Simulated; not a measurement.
# Si2Rh4Gd2, PBE: a self-consistent calculation at fixed positions

Program: an electronic-structure code (development build), plane waves with its own PAW datasets. The cell is a known structure type with other elements put in, then strained and with its atoms displaced. It was generated, and needn't be a real material.

## Input

Lengths are in Å, energies in eV and positions fractional. Keys for the starting density, mixing and convergence are left out.

```yaml
crystal:
  lattice:
    - [4.019709, -0.045776, 0.004581]
    - [2.110269, -9.075219, -0.020956]
    - [-0.004611, -0.010666, -4.104231]
  atoms:
    - { symbol: Si, position: [0.345949, 0.350016, 0.739908] }
    - { symbol: Si, position: [0.677156, 0.642631, 0.246598] }
    - { symbol: Rh, position: [0.757956, 0.491331, 0.763922] }
    - { symbol: Rh, position: [0.245721, 0.496716, 0.284341] }
    - { symbol: Gd, position: [0.107051, 0.809234, 0.768296] }
    - { symbol: Gd, position: [0.895356, 0.196766, 0.239624] }
    - { symbol: Rh, position: [0.435468, 0.102693, 0.762339] }
    - { symbol: Rh, position: [0.52197, 0.899892, 0.227121] }
kpoints:
  mp_grid: { grid: [5, 2, 5], shift: [0.0, 0.0, 0.5] }
magnetization:
  spin_polarized: false
scf:
  occupations: { method: fermi_dirac }
  lower_state_search: "off"
hamiltonian:
  pseudopotentials: { kind: paw }
  xc: pbe
basis:
  ecutwfc: 420
```

## Result

- Free energy: -45540.8441 eV per cell, -5692.6055 eV per atom (its zero depends on the PAW datasets)
- Energy extrapolated to zero smearing: -45539.9575 eV per cell
- Valence electrons: 112
- k-points at the start of the run: 26
- Spin: not polarised

Electrons near each atom are the smooth valence density's integral over a sphere (radii in Å: Si 1.40, Rh 1.40, Gd 1.40). The spheres may overlap, only waves up to 11 Å⁻¹ are summed, and the values aren't ionic charges.

| Atom | Electrons |
|---|---|
| Si 1 | 4.05 |
| Si 2 | 3.82 |
| Rh 3 | 16.48 |
| Rh 4 | 16.49 |
| Gd 5 | 15.83 |
| Gd 6 | 15.83 |
| Rh 7 | 16.38 |
| Rh 8 | 16.34 |

Long-wave Fourier components of the smooth valence density, as its integral over the cell times exp(-iG·r), in electrons:

| h k l | d, Å | Re | Im |
|---|---|---|---|
| 0 1 0 | 9.050 | 1.05 | -1.74 |
| 0 2 0 | 4.525 | 13.2 | 2.67 |
| 0 0 1 | 4.104 | 3.53 | 0.29 |
| 1 1 0 | 3.942 | -4.20 | -3.54 |
| 1 0 0 | 3.905 | -5.50 | -3.35 |
| 0 1 1 | 3.745 | -0.32 | 1.36 |
| 0 1 -1 | 3.731 | 9.65 | 0.95 |
| 1 2 0 | 3.380 | -14.2 | -1.34 |
| 1 -1 0 | 3.311 | -19.6 | -2.29 |
| 0 2 1 | 3.048 | 1.91 | 1.29 |
| 0 2 -1 | 3.032 | -6.15 | 0.70 |
| 0 3 0 | 3.017 | -45.2 | -1.05 |
| 1 1 -1 | 2.845 | -1.18 | -3.35 |
| 1 1 1 | 2.841 | 0.38 | -3.61 |

This state isn't known to be the ground state.
